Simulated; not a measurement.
# Sb2Na2Ti2O, PBE with spin-orbit coupling: a self-consistent calculation at fixed positions

Program: an electronic-structure code (development build), plane waves with its own PAW datasets. The cell is strained, with displaced atoms. It was generated, and needn't be a real material.

## Input

Lengths are in Å, energies in eV and positions fractional. Keys for the starting density, mixing and convergence are left out.

```yaml
crystal:
  lattice:
    - [-0.016558, 4.100681, -0.018377]
    - [4.102871, -0.016558, 0.035818]
    - [1.971748, 2.078699, -8.454026]
  atoms:
    - { symbol: Sb, position: [0.11887, 0.159095, 0.758558] }
    - { symbol: Sb, position: [0.850804, 0.935306, 0.224201] }
    - { symbol: Na, position: [0.380648, 0.266896, 0.386704] }
    - { symbol: Na, position: [0.6853, 0.710524, 0.626251] }
    - { symbol: Ti, position: [0.540896, 0.046442, 0.997932], spin: 1, spin_axis: [0.22089, 0.23287, -0.94709] }
    - { symbol: Ti, position: [0.037614, 0.462395, 0.001389], spin: 1, spin_axis: [0.22089, 0.23287, -0.94709] }
    - { symbol: O, position: [0.460071, 0.521693, 0.016484] }
kpoints:
  mp_grid: { grid: [5, 5, 2], shift: [0.5, 0.5, 0.0] }
magnetization:
  noncollinear: true
  spin_orbit: true
scf:
  occupations: { method: fermi_dirac }
hamiltonian:
  pseudopotentials: { kind: paw_fr }
  xc: pbe
basis:
  ecutwfc: 420
```

## Result

- Free energy: -21517.2941 eV per cell, -3073.8992 eV per atom (its zero depends on the PAW datasets)
- Energy extrapolated to zero smearing: -21517.2366 eV per cell
- Valence electrons: 78
- k-points at the start of the run: 50
- Spin: spinor wavefunctions, with every site's spin moment under 0.01 μB

Electrons near each atom are the smooth valence density's integral over a sphere (radii in Å: Sb 1.40, Na 1.40, Ti 1.40, O 0.95). The spheres may overlap, only waves up to 11 Å⁻¹ are summed, and the values aren't ionic charges.

| Atom | Electrons |
|---|---|
| Sb 1 | 13.31 |
| Sb 2 | 13.39 |
| Na 3 | 8.34 |
| Na 4 | 8.30 |
| Ti 5 | 11.22 |
| Ti 6 | 11.58 |
| O 7 | 5.77 |

Long-wave Fourier components of the smooth valence density, as its integral over the cell times exp(-iG·r), in electrons:

| h k l | d, Å | Re | Im |
|---|---|---|---|
| 0 0 1 | 8.462 | 18.6 | 0.11 |
| 0 0 2 | 4.231 | 2.15 | -3.47 |
| 0 1 0 | 4.003 | 8.30 | -9.09 |
| 1 0 1 | 3.993 | 10.7 | 2.41 |
| 1 0 0 | 3.977 | 1.37 | 2.07 |
| 0 1 1 | 3.971 | 2.37 | -7.36 |
| 0 1 -1 | 3.345 | -4.04 | 0.75 |
| 1 0 2 | 3.331 | -3.70 | -5.36 |
| 1 0 -1 | 3.303 | -3.88 | -4.08 |
| 0 1 2 | 3.291 | -2.58 | -0.23 |
| 1 -1 0 | 2.912 | 18.0 | 8.08 |
| 1 1 1 | 2.889 | 21.1 | -1.10 |
| 0 0 3 | 2.821 | 20.9 | -3.11 |
| 1 -1 1 | 2.769 | -16.8 | 9.70 |

This state isn't known to be the ground state.
